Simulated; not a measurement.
# F18Ba3Y3Cs6, a composed functional: a self-consistent calculation at fixed positions

Program: an electronic-structure code (development build), plane waves with its own PAW datasets. The cell is a slab in vacuum. It was generated, and needn't be a real material.

## Input

Lengths are in Å, energies in eV and positions fractional. Keys for the starting density, mixing and convergence are left out.

```yaml
crystal:
  lattice:
    - [6.754986, 0.0, 0.0]
    - [-3.123712, -5.750499, 0.0]
    - [0.0, 0.0, 23.753229]
  atoms:
    - { symbol: F, position: [0.428853, 0.039348, 0.151263] }
    - { symbol: F, position: [0.785205, 0.737782, 0.380179] }
    - { symbol: F, position: [0.139129, 0.453668, 0.612304] }
    - { symbol: F, position: [0.245512, 0.165603, 0.025033] }
    - { symbol: F, position: [0.592742, 0.887763, 0.251936] }
    - { symbol: F, position: [0.943529, 0.604821, 0.481232] }
    - { symbol: F, position: [0.809177, 0.752494, 0.019928] }
    - { symbol: F, position: [0.169102, 0.452742, 0.254384] }
    - { symbol: F, position: [0.501674, 0.161864, 0.487942] }
    - { symbol: F, position: [0.00657, 0.576326, 0.146229] }
    - { symbol: F, position: [0.352374, 0.280734, 0.389823] }
    - { symbol: F, position: [0.682776, 0.01903, 0.604093] }
    - { symbol: F, position: [0.818574, 0.189096, 0.023517] }
    - { symbol: F, position: [0.145049, 0.908482, 0.25574] }
    - { symbol: F, position: [0.489807, 0.622534, 0.484282] }
    - { symbol: F, position: [0.458233, 0.580127, 0.156619] }
    - { symbol: F, position: [0.783689, 0.305459, 0.381283] }
    - { symbol: F, position: [0.146415, 0.010046, 0.615595] }
    - { symbol: Ba, position: [0.634779, 0.385354, 0.089857] }
    - { symbol: Ba, position: [0.973338, 0.099063, 0.317459] }
    - { symbol: Ba, position: [0.30543, 0.8057, 0.540902] }
    - { symbol: "Y", position: [0.333174, 0.764959, 0.204422] }
    - { symbol: "Y", position: [0.665989, 0.469197, 0.431438] }
    - { symbol: "Y", position: [0.978619, 0.166552, 0.665301] }
    - { symbol: Cs, position: [0.295011, 0.693083, 0.030673] }
    - { symbol: Cs, position: [0.662709, 0.444168, 0.261131] }
    - { symbol: Cs, position: [0.981244, 0.14506, 0.491753] }
    - { symbol: Cs, position: [0.952879, 0.048156, 0.144455] }
    - { symbol: Cs, position: [0.316391, 0.789971, 0.374547] }
    - { symbol: Cs, position: [0.666445, 0.492231, 0.608274] }
kpoints:
  mp_grid: { grid: [3, 3, 1], shift: [0.5, 0.0, 0.0] }
magnetization:
  spin_polarized: false
scf:
  occupations: { method: fermi_dirac }
  lower_state_search: "off"
hamiltonian:
  pseudopotentials: { kind: paw }
  xc: { exchange: { rpw86: 0.24, b88: 0.76 }, correlation: pbe }
basis:
  ecutwfc: 420
```

## Result

- Free energy: -78397.1204 eV per cell, -2613.2373 eV per atom (its zero depends on the PAW datasets)
- Energy extrapolated to zero smearing: -78396.9795 eV per cell
- Valence electrons: 243
- k-points at the start of the run: 5
- Spin: not polarised

Electrons near each atom are the smooth valence density's integral over a sphere (radii in Å: F 0.96, Ba 1.40, Y 1.40, Cs 1.40). The spheres may overlap, only waves up to 11 Å⁻¹ are summed, and the values aren't ionic charges.

| Atom | Electrons |
|---|---|
| F 1 | 6.76 |
| F 2 | 6.78 |
| F 3 | 6.72 |
| F 4 | 6.61 |
| F 5 | 6.79 |
| F 6 | 6.76 |
| F 7 | 6.61 |
| F 8 | 6.73 |
| F 9 | 6.73 |
| F 10 | 6.69 |
| F 11 | 6.72 |
| F 12 | 6.68 |
| F 13 | 6.61 |
| F 14 | 6.71 |
| F 15 | 6.71 |
| F 16 | 6.73 |
| F 17 | 6.76 |
| F 18 | 6.69 |
| Ba 19 | 7.38 |
| Ba 20 | 7.39 |
| Ba 21 | 7.41 |
| Y 22 | 9.43 |
| Y 23 | 9.50 |
| Y 24 | 8.78 |
| Cs 25 | 6.67 |
| Cs 26 | 6.69 |
| Cs 27 | 6.69 |
| Cs 28 | 6.68 |
| Cs 29 | 6.69 |
| Cs 30 | 6.69 |

Long-wave Fourier components of the smooth valence density, as its integral over the cell times exp(-iG·r), in electrons:

| h k l | d, Å | Re | Im |
|---|---|---|---|
| 0 0 1 | 23.753 | -45.6 | -79.1 |
| 0 0 2 | 11.877 | 25.6 | -41.6 |
| 0 0 3 | 7.918 | 6.39 | -1.14 |
| 0 0 4 | 5.938 | -3.07 | 4.17 |
| 1 0 0 | 5.936 | 0.19 | 1.30 |
| 1 0 1 | 5.759 | -2.67 | 7.95 |
| 1 0 -1 | 5.759 | 3.87 | -20.1 |
| 0 1 0 | 5.750 | -2.11 | -0.94 |
| 1 -1 0 | 5.712 | -2.34 | 0.85 |
| 0 1 1 | 5.589 | 20.2 | 13.8 |
| 0 1 -1 | 5.589 | -9.32 | -1.78 |
| 1 -1 1 | 5.553 | -9.05 | 10.2 |
| 1 -1 -1 | 5.553 | 6.97 | -2.74 |
| 1 0 2 | 5.310 | -20.2 | 7.85 |

This state isn't known to be the ground state.
